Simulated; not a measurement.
# Pt3BLa, PBE: a self-consistent calculation at fixed positions

Program: an electronic-structure code (development build), plane waves with its own PAW datasets. The cell is a known structure type with other elements put in, then strained and with its atoms displaced. It was generated, and needn't be a real material.

## Input

Lengths are in Å, energies in eV and positions fractional. Keys for the starting density, mixing and convergence are left out.

```yaml
crystal:
  lattice:
    - [4.206985, 0.076271, -0.011846]
    - [0.076271, 3.893682, 0.039467]
    - [-0.014989, 0.04994, 4.808077]
  atoms:
    - { symbol: Pt, position: [0.511227, 0.511297, 0.113918] }
    - { symbol: B, position: [0.488161, 0.496778, 0.671508] }
    - { symbol: Pt, position: [0.011651, 0.488704, 0.498889] }
    - { symbol: Pt, position: [0.494517, 0.986387, 0.490457] }
    - { symbol: La, position: [0.977466, 0.997546, 0.990645] }
kpoints:
  mp_grid: { grid: [4, 5, 4], shift: [0.5, 0.5, 0.0] }
magnetization:
  spin_polarized: false
scf:
  occupations: { method: fermi_dirac }
  lower_state_search: "off"
hamiltonian:
  pseudopotentials: { kind: paw }
  xc: pbe
basis:
  ecutwfc: 420
```

## Result

- Free energy: -43978.7902 eV per cell, -8795.7580 eV per atom (its zero depends on the PAW datasets)
- Energy extrapolated to zero smearing: -43978.7720 eV per cell
- Valence electrons: 68
- k-points at the start of the run: 40
- Spin: not polarised

Electrons near each atom are the smooth valence density's integral over a sphere (radii in Å: Pt 1.40, B 1.15, La 1.40). The spheres may overlap, only waves up to 11 Å⁻¹ are summed, and the values aren't ionic charges.

| Atom | Electrons |
|---|---|
| Pt 1 | 17.36 |
| B 2 | 3.17 |
| Pt 3 | 17.18 |
| Pt 4 | 17.32 |
| La 5 | 8.40 |

Long-wave Fourier components of the smooth valence density, as the integral over the cell of the density times exp(-iG·r), in electrons:

| h k l | d, Å | Re | Im |
|---|---|---|---|
| 0 0 1 | 4.807 | -12.0 | -8.17 |
| 1 0 0 | 4.205 | -9.48 | 0.25 |
| 0 1 0 | 3.891 | -9.19 | 1.19 |
| 1 0 -1 | 3.175 | -4.23 | -4.43 |
| 1 0 1 | 3.155 | -3.10 | 9.46 |
| 0 1 1 | 3.055 | -2.99 | 6.11 |
| 0 1 -1 | 2.994 | -4.17 | -5.02 |
| 1 1 0 | 2.911 | -5.51 | -2.01 |
| 1 -1 0 | 2.804 | -5.30 | 2.52 |
| 1 1 1 | 2.502 | 25.7 | -3.71 |
| 1 1 -1 | 2.478 | 27.3 | 4.60 |
| 1 -1 -1 | 2.442 | 25.9 | 2.72 |
| 0 0 2 | 2.404 | 20.0 | -7.74 |
| 1 -1 1 | 2.402 | 25.2 | -5.45 |

This state isn't known to be the ground state.
